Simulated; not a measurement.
# Te2La2, HSE06: a self-consistent calculation at fixed positions

Program: an electronic-structure code (development build), plane waves with its own PAW datasets. The cell is strained, with displaced atoms. It was generated, and needn't be a real material.

## Input

Lengths are in Å, energies in eV and positions fractional. Keys for the starting density, mixing and convergence are left out.

```yaml
crystal:
  lattice:
    - [-3.266271, -0.091328, 3.295965]
    - [3.258783, -0.008892, 3.288477]
    - [0.082436, 6.238722, -0.100221]
  atoms:
    - { symbol: Te, position: [0.954391, 0.979205, 0.507579] }
    - { symbol: Te, position: [0.461242, 0.480272, 0.956347] }
    - { symbol: La, position: [0.006993, 0.977965, 0.016002] }
    - { symbol: La, position: [0.50544, 0.483048, 0.513345] }
kpoints:
  mp_grid: { grid: [2, 2, 2], shift: [0, 0, 0] }
magnetization:
  spin_polarized: false
scf:
  occupations: { method: gaussian, width: 0.1266 }
hamiltonian:
  pseudopotentials: { kind: paw }
  xc: hse06
basis:
  ecutwfc: 420
```

## Result

The hybrid ran on the mesh above. Its free energy and density were then corrected to a 4×4×3 mesh, by adding the change that a PBE run showed between the two meshes.

- Free energy: -26484.2290 eV per cell, -6621.0572 eV per atom (its zero depends on the PAW datasets)
- Valence electrons: 54
- k-points at the start of the run: 8
- Spin: not polarised

Electrons near each atom are the smooth valence density's integral over a sphere (radii in Å: Te 1.40, La 1.40). The spheres may overlap, only waves up to 11 Å⁻¹ are summed, and the values aren't ionic charges.

| Atom | Electrons |
|---|---|
| Te 1 | 14.29 |
| Te 2 | 14.33 |
| La 3 | 8.16 |
| La 4 | 8.23 |

Long-wave Fourier components of the smooth valence density, as its integral over the cell times exp(-iG·r), in electrons:

| h k l | d, Å | Re | Im |
|---|---|---|---|
| 0 0 1 | 6.235 | -0.53 | 4.32 |
| 1 0 0 | 4.637 | -0.15 | 0.47 |
| 0 1 0 | 4.629 | -0.07 | 0.30 |
| 1 0 -1 | 3.795 | -10.9 | -2.77 |
| 0 1 -1 | 3.723 | -11.4 | 2.01 |
| 0 1 1 | 3.710 | -10.6 | -4.92 |
| 1 0 1 | 3.651 | -9.74 | -9.48 |
| 1 1 0 | 3.291 | 27.9 | 8.51 |
| 1 -1 0 | 3.262 | 28.9 | 1.30 |
| 0 0 2 | 3.118 | 26.1 | 2.60 |
| 1 1 -1 | 2.949 | 0.91 | -3.18 |
| 1 -1 -1 | 2.921 | 0.06 | -3.40 |
| 1 1 1 | 2.874 | -1.20 | 2.22 |
| 1 -1 1 | 2.860 | -0.69 | 2.33 |

This state isn't known to be the ground state.
